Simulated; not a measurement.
# Ag4O4Rb4, r2SCAN: a self-consistent calculation at fixed positions

Program: an electronic-structure code (development build), plane waves with its own PAW datasets. The cell is strained, with displaced atoms. It was generated, and needn't be a real material.

## Input

Lengths are in Å, energies in eV and positions fractional. Keys for the starting density, mixing and convergence are left out.

```yaml
crystal:
  lattice:
    - [0.021741, 0.0867, 5.544478]
    - [5.133833, -5.12956, 2.714813]
    - [4.870807, 4.888275, -2.676373]
  atoms:
    - { symbol: Ag, position: [0.154191, 0.994763, 0.290379] }
    - { symbol: Ag, position: [0.157262, 0.711731, 0.005362] }
    - { symbol: Ag, position: [0.857074, 0.003716, 0.705608] }
    - { symbol: Ag, position: [0.855259, 0.292265, 0.992072] }
    - { symbol: O, position: [0.99577, 0.290156, 0.290519] }
    - { symbol: O, position: [0.300753, 0.706953, 0.292222] }
    - { symbol: O, position: [0.015332, 0.707331, 0.71441] }
    - { symbol: O, position: [0.702999, 0.288044, 0.702763] }
    - { symbol: Rb, position: [0.189239, 0.310706, 0.688312] }
    - { symbol: Rb, position: [0.494693, 0.323059, 0.31316] }
    - { symbol: Rb, position: [0.812988, 0.679968, 0.30903] }
    - { symbol: Rb, position: [0.496772, 0.67616, 0.683261] }
kpoints:
  mp_grid: { grid: [4, 3, 3], shift: [0.0, 0.0, 0.0] }
magnetization:
  spin_polarized: false
scf:
  occupations: { method: tetrahedron }
  lower_state_search: "off"
hamiltonian:
  pseudopotentials: { kind: paw }
  xc: r2scan
basis:
  ecutwfc: 500
```

## Result

- Free energy: -45801.6410 eV per cell, -3816.8034 eV per atom (its zero depends on the PAW datasets)
- Valence electrons: 136
- k-points at the start of the run: 19
- Spin: not polarised

Electrons near each atom are the smooth valence density's integral over a sphere (radii in Å: Ag 1.40, O 0.95, Rb 1.40). The spheres may overlap, only waves up to 11 Å⁻¹ are summed, and the values aren't ionic charges.

| Atom | Electrons |
|---|---|
| Ag 1 | 18.10 |
| Ag 2 | 18.32 |
| Ag 3 | 18.11 |
| Ag 4 | 18.25 |
| O 5 | 5.60 |
| O 6 | 5.65 |
| O 7 | 5.61 |
| O 8 | 5.65 |
| Rb 9 | 7.51 |
| Rb 10 | 7.51 |
| Rb 11 | 7.51 |
| Rb 12 | 7.51 |

Long-wave Fourier components of the smooth valence density, as the integral over the cell of the density times exp(-iG·r), in electrons:

| h k l | d, Å | Re | Im |
|---|---|---|---|
| 0 1 0 | 7.279 | 7.35 | 0.01 |
| 0 0 1 | 6.937 | 8.01 | 0.04 |
| 0 1 -1 | 5.046 | -13.4 | 0.23 |
| 0 1 1 | 4.998 | -8.51 | 0.70 |
| 1 0 0 | 4.923 | 37.7 | -2.15 |
| 1 1 0 | 4.865 | 42.1 | -1.70 |
| 1 0 -1 | 4.829 | 39.7 | -1.86 |
| 1 1 -1 | 4.795 | 39.3 | -2.24 |
| 0 2 0 | 3.640 | -27.4 | 0.04 |
| 1 -1 0 | 3.580 | -10.1 | 0.28 |
| 1 -1 -1 | 3.535 | -8.34 | 0.19 |
| 1 2 0 | 3.514 | -7.89 | 1.70 |
| 1 0 1 | 3.509 | -9.61 | 0.32 |
| 1 2 -1 | 3.496 | -8.78 | 1.60 |

This state isn't known to be the ground state.
